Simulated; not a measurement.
# Mg3I, r2SCAN: a self-consistent calculation at fixed positions

Program: an electronic-structure code (development build), plane waves with its own PAW datasets. The cell is a known structure type with other elements put in, at an estimated volume. It was generated, and needn't be a real material.

## Input

Lengths are in Å, energies in eV and positions fractional. Keys for the starting density, mixing and convergence are left out.

```yaml
crystal:
  lattice:
    - [4.409293, 0.0, 0.0]
    - [0.0, 4.409293, 0.0]
    - [0.0, 0.0, 4.409293]
  atoms:
    - { symbol: Mg, position: [0.0, 0.5, 0.5] }
    - { symbol: Mg, position: [0.5, 0.0, 0.5] }
    - { symbol: Mg, position: [0.5, 0.5, 0.0] }
    - { symbol: I, position: [0.0, 0.0, 0.0] }
kpoints:
  mp_grid: { grid: [4, 4, 4], shift: [0.5, 0.5, 0.5] }
magnetization:
  spin_polarized: false
scf:
  occupations: { method: fermi_dirac }
  lower_state_search: "off"
hamiltonian:
  pseudopotentials: { kind: paw }
  xc: r2scan
basis:
  ecutwfc: 500
```

## Result

- Free energy: -13305.6429 eV per cell, -3326.4107 eV per atom (its zero depends on the PAW datasets)
- Energy extrapolated to zero smearing: -13305.6051 eV per cell
- Valence electrons: 47
- k-points at the start of the run: 4
- Spin: not polarised

Electrons near each atom are the smooth valence density's integral over a sphere (radii in Å: Mg 1.40, I 1.40). The spheres may overlap, only waves up to 11 Å⁻¹ are summed, and the values aren't ionic charges.

| Atom | Electrons |
|---|---|
| Mg 1 | 8.97 |
| Mg 2 | 8.97 |
| Mg 3 | 8.97 |
| I 4 | 15.18 |

Long-wave Fourier components of the smooth valence density, as its integral over the cell times exp(-iG·r), in electrons:

| h k l | d, Å | Re | Im |
|---|---|---|---|
| 0 0 1 | 4.409 | 4.62 | 0.00 |
| 0 1 0 | 4.409 | 4.62 | 0.00 |
| 1 0 0 | 4.409 | 4.62 | 0.00 |
| 0 1 1 | 3.118 | 3.33 | 0.00 |
| 0 1 -1 | 3.118 | 3.33 | 0.00 |
| 1 0 1 | 3.118 | 3.33 | 0.00 |
| 1 0 -1 | 3.118 | 3.33 | 0.00 |
| 1 1 0 | 3.118 | 3.33 | 0.00 |
| 1 -1 0 | 3.118 | 3.33 | 0.00 |
| 1 1 1 | 2.546 | 28.3 | 0.00 |
| 1 1 -1 | 2.546 | 28.3 | 0.00 |
| 1 -1 1 | 2.546 | 28.3 | 0.00 |
| 1 -1 -1 | 2.546 | 28.3 | 0.00 |
| 0 0 2 | 2.205 | 25.4 | 0.00 |

This state isn't known to be the ground state.
